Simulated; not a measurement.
# Ru5Al5, PBE: a self-consistent calculation at fixed positions

Program: an electronic-structure code (development build), plane waves with its own PAW datasets. The cell is a known structure type with other elements put in, at an estimated volume. It was generated, and needn't be a real material.

## Input

Lengths are in Å, energies in eV and positions fractional. Keys for the starting density, mixing and convergence are left out.

```yaml
crystal:
  lattice:
    - [0.0, 4.09528179, 0.0]
    - [2.06691549, -2.04764089, -5.65214661]
    - [-6.01871755, 2.04764089, 0.0]
  atoms:
    - { symbol: Ru, position: [0.0, 0.0, 0.0], spin: -2.0 }
    - { symbol: Ru, position: [0.256, 0.24, 0.728], spin: -2.0 }
    - { symbol: Ru, position: [0.744, 0.76, 0.272], spin: 2.0 }
    - { symbol: Ru, position: [0.109, 0.772, 0.554], spin: 2.0 }
    - { symbol: Ru, position: [0.891, 0.228, 0.446], spin: -2.0 }
    - { symbol: Al, position: [0.5, 0.5, 0.5], spin: 0.0 }
    - { symbol: Al, position: [0.155, 0.457, 0.147], spin: 0.0 }
    - { symbol: Al, position: [0.845, 0.543, 0.853], spin: 0.0 }
    - { symbol: Al, position: [0.382, 0.987, 0.223], spin: 0.0 }
    - { symbol: Al, position: [0.618, 0.013, 0.777], spin: 0.0 }
kpoints:
  mp_grid: { grid: [5, 3, 3], shift: [0.0, 0.0, 0.0] }
magnetization:
  spin_polarized: true
scf:
  occupations: { method: cold, width: 0.0175 }
hamiltonian:
  pseudopotentials: { kind: paw }
  xc: pbe
basis:
  ecutwfc: 420
```

## Result

- Free energy: -32082.9411 eV per cell, -3208.2941 eV per atom (its zero depends on the PAW datasets)
- Energy extrapolated to zero smearing: -32082.9412 eV per cell
- Valence electrons: 95
- k-points at the start of the run: 23
- Spin: collinear
- Total spin moment of the cell: about -1.0 μB

Electrons near each atom are the smooth valence density's integral over a sphere (radii in Å: Ru 1.40, Al 1.40). The spheres may overlap, only waves up to 11 Å⁻¹ are summed, and the values aren't ionic charges. The spin moments are the program's own, from other spheres that don't overlap.

| Atom | Electrons | Spin moment, μB |
|---|---|---|
| Ru 1 | 15.75 | -0.20 |
| Ru 2 | 15.66 | -0.12 |
| Ru 3 | 15.66 | -0.12 |
| Ru 4 | 15.55 | -0.18 |
| Ru 5 | 15.55 | -0.18 |
| Al 6 | 2.75 | 0.00 |
| Al 7 | 2.56 | 0.00 |
| Al 8 | 2.56 | 0.00 |
| Al 9 | 2.69 | -0.01 |
| Al 10 | 2.69 | -0.01 |

Long-wave Fourier components of the smooth valence density, as its integral over the cell times exp(-iG·r), in electrons:

| h k l | d, Å | Re | Im |
|---|---|---|---|
| 0 0 1 | 5.653 | -14.9 | 0.00 |
| 0 1 0 | 5.652 | 17.4 | 0.00 |
| 0 1 -1 | 4.933 | -7.09 | 0.00 |
| 1 -1 1 | 3.782 | 27.1 | 0.00 |
| 1 0 0 | 3.782 | 27.1 | 0.00 |
| 1 0 1 | 3.521 | 20.5 | 0.00 |
| 1 -1 0 | 3.521 | 20.5 | 0.00 |
| 0 1 1 | 3.448 | 22.1 | 0.00 |
| 0 1 -2 | 2.968 | 2.77 | 0.00 |
| 0 2 -1 | 2.968 | 28.6 | 0.00 |
| 1 0 -1 | 2.866 | -24.7 | 0.00 |
| 1 -1 2 | 2.866 | -24.8 | 0.00 |
| 1 -2 1 | 2.866 | 3.44 | 0.00 |
| 1 1 0 | 2.866 | 3.45 | 0.00 |

This state isn't known to be the ground state.
